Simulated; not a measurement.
# Sb2V, PBEsol: a self-consistent calculation at fixed positions

Program: an electronic-structure code (development build), plane waves with its own PAW datasets. The cell is a known structure type with other elements put in, then strained and with its atoms displaced. It was generated, and needn't be a real material.

## Input

Lengths are in Å, energies in eV and positions fractional. Keys for the starting density, mixing and convergence are left out.

```yaml
crystal:
  lattice:
    - [1.62042, 2.798586, -0.001986]
    - [1.624555, -2.800973, 0.001793]
    - [0.000454, 0.005117, -7.600814]
  atoms:
    - { symbol: Sb, position: [0.463741, 0.997249, 0.66171] }
    - { symbol: Sb, position: [0.005845, 0.473806, 0.340412] }
    - { symbol: V, position: [0.013101, 0.996034, 0.01054] }
kpoints:
  mp_grid: { grid: [6, 6, 3], shift: [0.0, 0.0, 0.0] }
magnetization:
  spin_polarized: false
scf:
  occupations: { method: fermi_dirac }
  lower_state_search: "off"
hamiltonian:
  pseudopotentials: { kind: paw }
  xc: pbesol
basis:
  ecutwfc: 420
```

## Result

- Free energy: -15699.2112 eV per cell, -5233.0704 eV per atom (its zero depends on the PAW datasets)
- Energy extrapolated to zero smearing: -15699.1344 eV per cell
- Valence electrons: 43
- k-points at the start of the run: 56
- Spin: not polarised

Electrons near each atom are the smooth valence density's integral over a sphere (radii in Å: Sb 1.40, V 1.40). The spheres may overlap, only waves up to 11 Å⁻¹ are summed, and the values aren't ionic charges.

| Atom | Electrons |
|---|---|
| Sb 1 | 13.10 |
| Sb 2 | 13.12 |
| V 3 | 11.68 |

Long-wave Fourier components of the smooth valence density, as its integral over the cell times exp(-iG·r), in electrons:

| h k l | d, Å | Re | Im |
|---|---|---|---|
| 0 0 1 | 7.601 | -2.48 | -0.70 |
| 0 0 2 | 3.800 | 0.45 | -1.16 |
| 0 1 0 | 2.809 | 7.95 | -1.03 |
| 1 0 0 | 2.806 | 8.03 | -2.85 |
| 1 -1 0 | 2.800 | -8.56 | -0.92 |
| 0 1 -1 | 2.636 | 8.66 | -12.0 |
| 0 1 1 | 2.635 | 6.26 | 13.6 |
| 1 0 1 | 2.633 | 8.44 | -13.2 |
| 1 0 -1 | 2.631 | 5.97 | 14.1 |
| 1 -1 1 | 2.628 | 18.2 | -1.32 |
| 1 -1 -1 | 2.626 | 12.9 | -0.24 |
| 0 0 3 | 2.534 | 22.1 | -1.73 |
| 0 1 -2 | 2.260 | 5.08 | 13.5 |
| 0 1 2 | 2.259 | 7.32 | -12.3 |

This state isn't known to be the ground state.
